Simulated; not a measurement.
# SmTe, LDA +U with spin-orbit coupling: a self-consistent calculation at fixed positions

Program: an electronic-structure code (development build), plane waves with its own PAW datasets. The cell is a known structure type with other elements put in, at an estimated volume, with no exact symmetry. It was generated, and needn't be a real material.

## Input

Lengths are in Å, energies in eV and positions fractional. Keys for the starting density, mixing and convergence are left out.

```yaml
crystal:
  lattice:
    - [0.0, 3.26512162, 3.26512162]
    - [3.26512162, 0.0, 3.26512162]
    - [3.26512162, 3.26512162, 0.0]
  atoms:
    - { symbol: Sm, position: [0.008137868, 0.992078408, 0.004026231] }
    - { symbol: Te, position: [0.507894842, 0.501020711, 0.500941353] }
kpoints:
  mp_grid: { grid: [5, 5, 5], shift: [0.0, 0.0, 0.0] }
magnetization:
  noncollinear: true
  spin_orbit: true
scf:
  occupations: { method: fermi_dirac, width: 0.0239 }
hamiltonian:
  pseudopotentials: { kind: paw_fr }
  xc: lda
  hubbard:
    projectors: all-electron-ortho-atomic
    sites: [{ species: Sm, l: f, u_eff: 6.86 }]
basis:
  ecutwfc: 420
```

## Result

- Free energy: -14885.2732 eV per cell, -7442.6366 eV per atom (its zero depends on the PAW datasets)
- Energy extrapolated to zero smearing: -14885.2731 eV per cell
- Valence electrons: 32
- k-points at the start of the run: 63
- Spin: spinor wavefunctions, with every site's spin moment under 0.01 μB

Electrons near each atom are the smooth valence density's integral over a sphere (radii in Å: Sm 1.40, Te 1.40). The spheres may overlap, only waves up to 11 Å⁻¹ are summed, and the values aren't ionic charges.

| Atom | Electrons |
|---|---|
| Sm 1 | 13.76 |
| Te 2 | 14.26 |

Eigenvalues of the Hubbard occupation matrices (spin and orbital together):

- Sm 1 4f: 0.00 0.00 0.00 0.00 0.00 0.00 0.00 0.00 0.99 0.99 0.99 0.99 0.99 0.99

Long-wave Fourier components of the smooth valence density, as the integral over the cell of the density times exp(-iG·r), in electrons:

| h k l | d, Å | Re | Im |
|---|---|---|---|
| 0 0 1 | 3.770 | -0.68 | -0.20 |
| 0 1 0 | 3.770 | -0.69 | 0.60 |
| 1 0 0 | 3.770 | -0.67 | 0.02 |
| 1 1 1 | 3.770 | -0.66 | 0.42 |
| 0 1 1 | 3.265 | 19.6 | 0.11 |
| 1 0 1 | 3.265 | 19.6 | -1.29 |
| 1 1 0 | 3.265 | 19.6 | -0.58 |
| 0 1 -1 | 2.309 | 13.7 | 0.49 |
| 1 0 -1 | 2.309 | 13.7 | -0.48 |
| 1 1 2 | 2.309 | 13.7 | -0.83 |
| 1 2 1 | 2.309 | 13.7 | -0.34 |
| 1 -1 0 | 2.309 | 13.7 | -0.97 |
| 2 1 1 | 2.309 | 13.7 | -1.31 |
| 0 1 2 | 1.969 | -0.64 | 0.10 |

A later search on this cell and these settings reached a state 1966 meV per atom lower, so the state above isn't the ground state. An open f shell has many self-consistent states, and a run often ends in a higher one.
